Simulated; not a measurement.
# O3Tm, r2SCAN +U with spin-orbit coupling: a self-consistent calculation at fixed positions

Program: an electronic-structure code (development build), plane waves with its own PAW datasets. The cell is a known structure type with other elements put in, then strained and with its atoms displaced. It was generated, and needn't be a real material.

## Input

Lengths are in Å, energies in eV and positions fractional. Keys for the starting density, mixing and convergence are left out.

```yaml
crystal:
  lattice:
    - [3.629336, 0.025341, 0.038416]
    - [0.025341, 3.583551, -0.025776]
    - [0.038416, -0.025776, 3.714424]
  atoms:
    - { symbol: O, position: [0.019666, 0.491858, 0.524824] }
    - { symbol: O, position: [0.492289, 0.897867, 0.463917] }
    - { symbol: O, position: [0.527124, 0.526025, 0.986046] }
    - { symbol: Tm, position: [0.037924, 0.9285, 0.930326] }
kpoints:
  mp_grid: { grid: [5, 5, 5], shift: [0.5, 0.0, 0.5] }
magnetization:
  noncollinear: true
  spin_orbit: true
scf:
  occupations: { method: fermi_dirac }
hamiltonian:
  pseudopotentials: { kind: paw_fr }
  xc: r2scan
  hubbard:
    projectors: all-electron-ortho-atomic
    sites: [{ species: Tm, l: f, u_eff: 2.26 }]
basis:
  ecutwfc: 500
```

## Result

- Free energy: -14600.5420 eV per cell, -3650.1355 eV per atom (its zero depends on the PAW datasets)
- Energy extrapolated to zero smearing: -14600.4708 eV per cell
- Valence electrons: 41
- k-points at the start of the run: 63
- Spin: spinor wavefunctions, with every site's spin moment under 0.01 μB

Electrons near each atom are the smooth valence density's integral over a sphere (radii in Å: O 0.95, Tm 1.40). The spheres may overlap, only waves up to 11 Å⁻¹ are summed, and the values aren't ionic charges.

| Atom | Electrons |
|---|---|
| O 1 | 5.44 |
| O 2 | 5.37 |
| O 3 | 5.42 |
| Tm 4 | 20.70 |

Eigenvalues of the Hubbard occupation matrices (spin and orbital together):

- Tm 4 4f: 0.09 0.09 0.99 0.99 0.99 0.99 1.00 1.00 1.00 1.00 1.00 1.00 1.00 1.00

Long-wave Fourier components of the smooth valence density, as its integral over the cell times exp(-iG·r), in electrons:

| h k l | d, Å | Re | Im |
|---|---|---|---|
| 0 0 1 | 3.713 | 11.0 | 7.47 |
| 1 0 0 | 3.628 | 11.9 | -4.08 |
| 0 1 0 | 3.583 | 9.61 | 10.9 |
| 1 0 1 | 2.623 | 10.1 | 5.38 |
| 0 1 -1 | 2.597 | 10.7 | 0.42 |
| 1 0 -1 | 2.568 | 7.11 | -8.70 |
| 1 1 0 | 2.568 | 10.6 | -0.49 |
| 0 1 1 | 2.560 | 6.28 | 7.90 |
| 1 -1 0 | 2.531 | 7.65 | -6.15 |
| 1 1 1 | 2.117 | 17.8 | 8.32 |
| 1 -1 1 | 2.116 | 20.8 | -4.85 |
| 1 1 -1 | 2.107 | 20.6 | -2.37 |
| 1 -1 -1 | 2.068 | 13.5 | -13.3 |
| 0 0 2 | 1.857 | 14.3 | 9.00 |

A later search on this cell and these settings reached a state 652 meV per atom lower, so the state above isn't the ground state. An open f shell has many self-consistent states, and a run often ends in a higher one.
